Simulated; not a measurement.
# EuSi2Ti2, PBE: a self-consistent calculation at fixed positions

Program: an electronic-structure code (development build), plane waves with its own PAW datasets. The cell is a known structure type with other elements put in, then strained and with its atoms displaced. It was generated, and needn't be a real material.

## Input

Lengths are in Å, energies in eV and positions fractional. Keys for the starting density, mixing and convergence are left out.

```yaml
crystal:
  lattice:
    - [2.139941, 3.643219, -0.041757]
    - [-2.105502, 3.623336, -0.058397]
    - [0.02889, -0.100393, 7.371566]
  atoms:
    - { symbol: Eu, position: [0.000692, 0.978943, 0.004453], spin: 7, spin_axis: [0.00392, -0.01362, 0.9999] }
    - { symbol: Si, position: [0.236003, 0.398587, 0.284725] }
    - { symbol: Si, position: [0.627852, 0.700457, 0.748569] }
    - { symbol: Ti, position: [0.370841, 0.313112, 0.616816], spin: -1, spin_axis: [0.00392, -0.01362, 0.9999] }
    - { symbol: Ti, position: [0.653889, 0.632074, 0.334752], spin: 1, spin_axis: [0.00392, -0.01362, 0.9999] }
kpoints:
  mp_grid: { grid: [5, 5, 3], shift: [0.5, 0.0, 0.0] }
magnetization:
  noncollinear: true
  spin_orbit: false
scf:
  occupations: { method: fermi_dirac, width: 0.0355 }
hamiltonian:
  pseudopotentials: { kind: paw }
  xc: pbe
basis:
  ecutwfc: 420
```

## Result

- Free energy: -15037.4715 eV per cell, -3007.4943 eV per atom (its zero depends on the PAW datasets)
- Energy extrapolated to zero smearing: -15037.4616 eV per cell
- Valence electrons: 49
- k-points at the start of the run: 38
- Spin: spinor wavefunctions
- Total spin moment of the cell: about (0.0, -0.1, 8.9) μB

Electrons near each atom are the smooth valence density's integral over a sphere (radii in Å: Eu 1.40, Si 1.40, Ti 1.40). The spheres may overlap, only waves up to 11 Å⁻¹ are summed, and the values aren't ionic charges. The spin moments are the program's own, under a smooth weight round each atom that overlaps its neighbours', so an atom can show some of a neighbour's spin and they needn't add up to the total.

| Atom | Electrons | Spin moment (x, y, z), μB |
|---|---|---|
| Eu 1 | 14.79 | 0.03, -0.09, 6.35 |
| Si 2 | 3.75 | 0.00, 0.00, 0.03 |
| Si 3 | 3.39 | 0.00, 0.00, -0.03 |
| Ti 4 | 10.79 | 0.00, -0.01, 0.51 |
| Ti 5 | 10.98 | 0.00, -0.01, 0.79 |

Long-wave Fourier components of the smooth valence density, as its integral over the cell times exp(-iG·r), in electrons:

| h k l | d, Å | Re | Im |
|---|---|---|---|
| 0 0 1 | 7.369 | 0.79 | -2.42 |
| 0 0 2 | 3.685 | 4.64 | -0.83 |
| 1 0 0 | 3.681 | -0.21 | 0.25 |
| 0 1 0 | 3.650 | 0.32 | 0.62 |
| 1 1 0 | 3.632 | 4.00 | 0.70 |
| 1 0 -1 | 3.302 | 9.81 | 2.54 |
| 0 1 -1 | 3.298 | 7.96 | 0.89 |
| 1 1 -1 | 3.294 | 22.7 | 0.29 |
| 1 0 1 | 3.284 | 23.5 | -0.06 |
| 0 1 1 | 3.244 | 22.9 | 6.91 |
| 1 1 1 | 3.223 | 4.64 | -0.91 |
| 1 1 -2 | 2.623 | -1.57 | 4.25 |
| 0 1 -2 | 2.620 | 20.8 | 0.05 |
| 1 0 -2 | 2.613 | 19.1 | -3.77 |

This state isn't known to be the ground state.
